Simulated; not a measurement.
# Cl6Pt2, a composed functional: a self-consistent calculation at fixed positions

Program: an electronic-structure code (development build), plane waves with its own PAW datasets. The cell is a known structure type with other elements put in, at an estimated volume. It was generated, and needn't be a real material.

## Input

Lengths are in Å, energies in eV and positions fractional. Keys for the starting density, mixing and convergence are left out.

```yaml
crystal:
  lattice:
    - [0.0, 6.719458, 0.0]
    - [5.855878, -3.359729, 0.0]
    - [-1.824232, 3.359729, -5.612693]
  atoms:
    - { symbol: Cl, position: [0.7369, 0.0, 0.0] }
    - { symbol: Cl, position: [0.2631, 0.0, 0.0] }
    - { symbol: Cl, position: [0.30765, 0.1744, 0.5591] }
    - { symbol: Cl, position: [0.69235, 0.8256, 0.4409] }
    - { symbol: Cl, position: [0.17873, 0.55276, 0.1953] }
    - { symbol: Cl, position: [0.82127, 0.44724, 0.8047] }
    - { symbol: Pt, position: [0.34131, 0.91264, 0.23002] }
    - { symbol: Pt, position: [0.65869, 0.08736, 0.76998] }
kpoints:
  mp_grid: { grid: [4, 3, 3], shift: [0.5, 0.0, 0.0] }
magnetization:
  spin_polarized: false
scf:
  occupations: { method: fermi_dirac, width: 0.0266 }
  lower_state_search: "off"
hamiltonian:
  pseudopotentials: { kind: paw }
  xc: { exchange: { rpw86: 0.26, rpbe: 0.74 }, correlation: pbe }
basis:
  ecutwfc: 420
```

## Result

- Free energy: -31621.6212 eV per cell, -3952.7027 eV per atom (its zero depends on the PAW datasets)
- Energy extrapolated to zero smearing: -31621.6064 eV per cell
- Valence electrons: 78
- k-points at the start of the run: 18
- Spin: not polarised

Electrons near each atom are the smooth valence density's integral over a sphere (radii in Å: Cl 1.28, Pt 1.40). The spheres may overlap, only waves up to 11 Å⁻¹ are summed, and the values aren't ionic charges.

| Atom | Electrons |
|---|---|
| Cl 1 | 6.38 |
| Cl 2 | 6.38 |
| Cl 3 | 6.44 |
| Cl 4 | 6.44 |
| Cl 5 | 6.45 |
| Cl 6 | 6.45 |
| Pt 7 | 17.61 |
| Pt 8 | 17.61 |

Long-wave Fourier components of the smooth valence density, as the integral over the cell of the density times exp(-iG·r), in electrons:

| h k l | d, Å | Re | Im |
|---|---|---|---|
| 0 0 1 | 5.613 | 8.27 | 0.00 |
| 0 1 0 | 5.569 | 31.5 | 0.00 |
| 1 0 0 | 5.488 | -16.5 | 0.00 |
| 1 -1 1 | 5.488 | -16.5 | 0.00 |
| 1 0 1 | 4.817 | -27.2 | 0.00 |
| 1 -1 0 | 4.817 | -27.2 | 0.00 |
| 0 1 -1 | 4.756 | -15.9 | 0.00 |
| 0 1 1 | 3.455 | 22.2 | 0.00 |
| 1 0 -1 | 3.394 | 25.5 | 0.00 |
| 1 -1 2 | 3.394 | 25.5 | 0.00 |
| 1 1 0 | 3.375 | -10.2 | 0.00 |
| 1 -2 1 | 3.375 | -10.2 | 0.00 |
| 2 -1 1 | 3.360 | 31.5 | 0.00 |
| 1 0 2 | 2.930 | -6.06 | 0.00 |

This state isn't known to be the ground state.
